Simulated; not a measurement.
# SiSe, a composed functional: a self-consistent calculation at fixed positions

Program: an electronic-structure code (development build), plane waves with its own PAW datasets. The system is an isolated atom, molecule or cluster in a periodic box.

## Input

Lengths are in Å, energies in eV and positions fractional. Keys for the starting density, mixing and convergence are left out.

```yaml
crystal:
  lattice:
    - [11.545894, 0.0, 0.0]
    - [0.0, 10.123167, 0.0]
    - [0.0, 0.0, 9.408295]
  atoms:
    - { symbol: Si, position: [0.522232, 0.095497, 0.850435] }
    - { symbol: Se, position: [0.372652, 0.256153, 0.90552] }
kpoints:
  mp_grid: { grid: [1, 1, 1], shift: [0.0, 0.0, 0.0] }
magnetization:
  spin_polarized: false
scf:
  occupations: { method: fermi_dirac }
  lower_state_search: "off"
hamiltonian:
  pseudopotentials: { kind: paw }
  xc: { exchange: r2scan, correlation: pbesol }
basis:
  ecutwfc: 500
```

## Result

- Free energy: -6122.6064 eV per cell, -3061.3032 eV per atom (its zero depends on the PAW datasets)
- Energy extrapolated to zero smearing: -6122.6064 eV per cell
- Valence electrons: 20
- k-points at the start of the run: 1
- Spin: not polarised

Electrons near each atom are the smooth valence density's integral over a sphere (radii in Å: Si 1.40, Se 1.40). The spheres may overlap, only waves up to 11 Å⁻¹ are summed, and the values aren't ionic charges.

| Atom | Electrons |
|---|---|
| Si 1 | 2.64 |
| Se 2 | 14.79 |

Long-wave Fourier components of the smooth valence density, as its integral over the cell times exp(-iG·r), in electrons:

| h k l | d, Å | Re | Im |
|---|---|---|---|
| 1 0 0 | 11.546 | -14.4 | -10.8 |
| 0 1 0 | 10.123 | 2.17 | -17.4 |
| 0 0 1 | 9.408 | 14.7 | 11.3 |
| 1 1 0 | 7.612 | -12.6 | 13.0 |
| 1 -1 0 | 7.612 | 8.53 | -11.5 |
| 1 0 1 | 7.293 | -4.75 | -16.9 |
| 1 0 -1 | 7.293 | -16.1 | -0.40 |
| 0 1 1 | 6.891 | 10.6 | -11.6 |
| 0 1 -1 | 6.891 | -8.64 | -14.9 |
| 1 1 1 | 5.918 | -16.7 | 2.53 |
| 1 1 -1 | 5.918 | -2.10 | 16.8 |
| 1 -1 1 | 5.918 | 13.8 | -4.64 |
| 1 -1 -1 | 5.918 | 1.10 | -12.9 |
| 2 0 0 | 5.773 | 2.13 | 13.6 |

This state isn't known to be the ground state.
